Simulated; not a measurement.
# NaO3Fe2, a composed functional: a self-consistent calculation at fixed positions

Program: an electronic-structure code (development build), plane waves with its own PAW datasets. The cell matches entry 1529899 of the Crystallography Open Database, at 1.006 times its volume per atom.

## Input

Lengths are in Å, energies in eV and positions fractional. Keys for the starting density, mixing and convergence are left out.

```yaml
crystal:
  lattice:
    - [3.053622, 0.0, 0.0]
    - [-1.526811, 2.644515, 0.0]
    - [0.0, 0.0, 7.794903]
  atoms:
    - { symbol: Na, position: [0.0, 0.0, 0.5] }
    - { symbol: O, position: [0.33333, 0.66667, 0.665] }
    - { symbol: O, position: [0.66667, 0.33333, 0.335] }
    - { symbol: O, position: [0.0, 0.0, 0.0] }
    - { symbol: Fe, position: [0.33333, 0.66667, 0.1647], spin: 4.0 }
    - { symbol: Fe, position: [0.66667, 0.33333, 0.8353], spin: 4.0 }
kpoints:
  mp_grid: { grid: [4, 4, 1], shift: [0, 0, 0] }
magnetization:
  spin_polarized: true
scf:
  occupations: { method: fermi_dirac, width: 0.057 }
hamiltonian:
  pseudopotentials: { kind: paw }
  xc:
    exchange: pbe
    correlation: pbe
    exx: { coeff: 0.111, omega: 0.302 }
basis:
  ecutwfc: 420
```

## Result

The hybrid ran on the mesh above. Its free energy and density were then corrected to a 7×7×3 mesh, by adding the change that a PBE run showed between the two meshes.

- Free energy: -12147.5482 eV per cell, -2024.5914 eV per atom (its zero depends on the PAW datasets)
- Valence electrons: 59
- Spin: collinear
- Total spin moment of the cell: about 9.0 μB

Electrons near each atom are the smooth valence density's integral over a sphere (radii in Å: Na 1.40, O 0.95, Fe 1.40). The spheres may overlap, only waves up to 11 Å⁻¹ are summed, and the values aren't ionic charges. The spin moments are the program's own, from other spheres that don't overlap.

| Atom | Electrons | Spin moment, μB |
|---|---|---|
| Na 1 | 8.93 | 0.01 |
| O 2 | 5.62 | 0.40 |
| O 3 | 5.62 | 0.40 |
| O 4 | 5.70 | 0.32 |
| Fe 5 | 15.21 | 3.74 |
| Fe 6 | 15.21 | 3.74 |

Long-wave Fourier components of the smooth valence density, as its integral over the cell times exp(-iG·r), in electrons:

| h k l | d, Å | Re | Im |
|---|---|---|---|
| 0 0 1 | 7.795 | 6.58 | 0.00 |
| 0 0 2 | 3.897 | -4.66 | 0.00 |
| 0 1 0 | 2.644 | -4.12 | 0.02 |
| 1 0 0 | 2.644 | -4.13 | 0.00 |
| 1 -1 0 | 2.644 | -4.12 | -0.02 |
| 0 0 3 | 2.598 | -14.7 | 0.00 |
| 0 1 1 | 2.504 | 3.70 | 0.02 |
| 0 1 -1 | 2.504 | -14.6 | 0.00 |
| 1 0 1 | 2.504 | -14.6 | 0.00 |
| 1 0 -1 | 2.504 | 3.72 | 0.00 |
| 1 -1 1 | 2.504 | 3.71 | -0.02 |
| 1 -1 -1 | 2.504 | -14.6 | 0.00 |
| 0 1 2 | 2.188 | 34.0 | 0.00 |
| 0 1 -2 | 2.188 | -3.90 | -0.03 |

This state isn't known to be the ground state.
